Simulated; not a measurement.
# Si4Dy2, PBE: a self-consistent calculation at fixed positions

Program: an electronic-structure code (development build), plane waves with its own PAW datasets. The cell is a known structure type with other elements put in, then strained and with its atoms displaced. It was generated, and needn't be a real material.

## Input

Lengths are in Å, energies in eV and positions fractional. Keys for the starting density, mixing and convergence are left out.

```yaml
crystal:
  lattice:
    - [-0.01705, 3.959831, 0.021315]
    - [4.025076, -0.01705, 0.050549]
    - [1.920719, 1.936269, -6.54788]
  atoms:
    - { symbol: Si, position: [0.416093, 0.408357, 0.174803] }
    - { symbol: Si, position: [0.17393, 0.659363, 0.658206] }
    - { symbol: Si, position: [0.334506, 0.833374, 0.344313] }
    - { symbol: Si, position: [0.562206, 0.587937, 0.816316] }
    - { symbol: Dy, position: [0.978943, 0.002302, 0.003177] }
    - { symbol: Dy, position: [0.762916, 0.253842, 0.491402] }
kpoints:
  mp_grid: { grid: [5, 5, 3], shift: [0.5, 0.5, 0.0] }
magnetization:
  spin_polarized: false
scf:
  occupations: { method: fermi_dirac }
  lower_state_search: "off"
hamiltonian:
  pseudopotentials: { kind: paw }
  xc: pbe
basis:
  ecutwfc: 420
```

## Result

- Free energy: -23749.9484 eV per cell, -3958.3247 eV per atom (its zero depends on the PAW datasets)
- Energy extrapolated to zero smearing: -23749.2578 eV per cell
- Valence electrons: 56
- k-points at the start of the run: 38
- Spin: not polarised

Electrons near each atom are the smooth valence density's integral over a sphere (radii in Å: Si 1.40, Dy 1.40). The spheres may overlap, only waves up to 11 Å⁻¹ are summed, and the values aren't ionic charges.

| Atom | Electrons |
|---|---|
| Si 1 | 3.74 |
| Si 2 | 4.04 |
| Si 3 | 3.96 |
| Si 4 | 3.82 |
| Dy 5 | 18.01 |
| Dy 6 | 18.09 |

Long-wave Fourier components of the smooth valence density, as the integral over the cell of the density times exp(-iG·r), in electrons:

| h k l | d, Å | Re | Im |
|---|---|---|---|
| 0 0 1 | 6.582 | -0.76 | -1.23 |
| 0 1 0 | 3.876 | 11.2 | -11.9 |
| 0 1 1 | 3.821 | 11.2 | 10.7 |
| 1 0 0 | 3.803 | 12.4 | 13.1 |
| 1 0 1 | 3.780 | 11.5 | -10.1 |
| 0 0 2 | 3.291 | 24.0 | 0.83 |
| 0 1 -1 | 3.004 | 14.0 | 12.6 |
| 1 0 -1 | 2.956 | 10.7 | -10.2 |
| 0 1 2 | 2.929 | 13.7 | -12.7 |
| 1 0 2 | 2.924 | 12.5 | 13.4 |
| 1 -1 0 | 2.835 | -0.17 | 2.70 |
| 1 1 1 | 2.810 | -0.11 | 2.05 |
| 1 -1 1 | 2.613 | 23.7 | 1.39 |
| 1 1 0 | 2.608 | 23.9 | 0.19 |

This state isn't known to be the ground state. Spin polarisation was switched off, and a magnetic state may lie much lower.
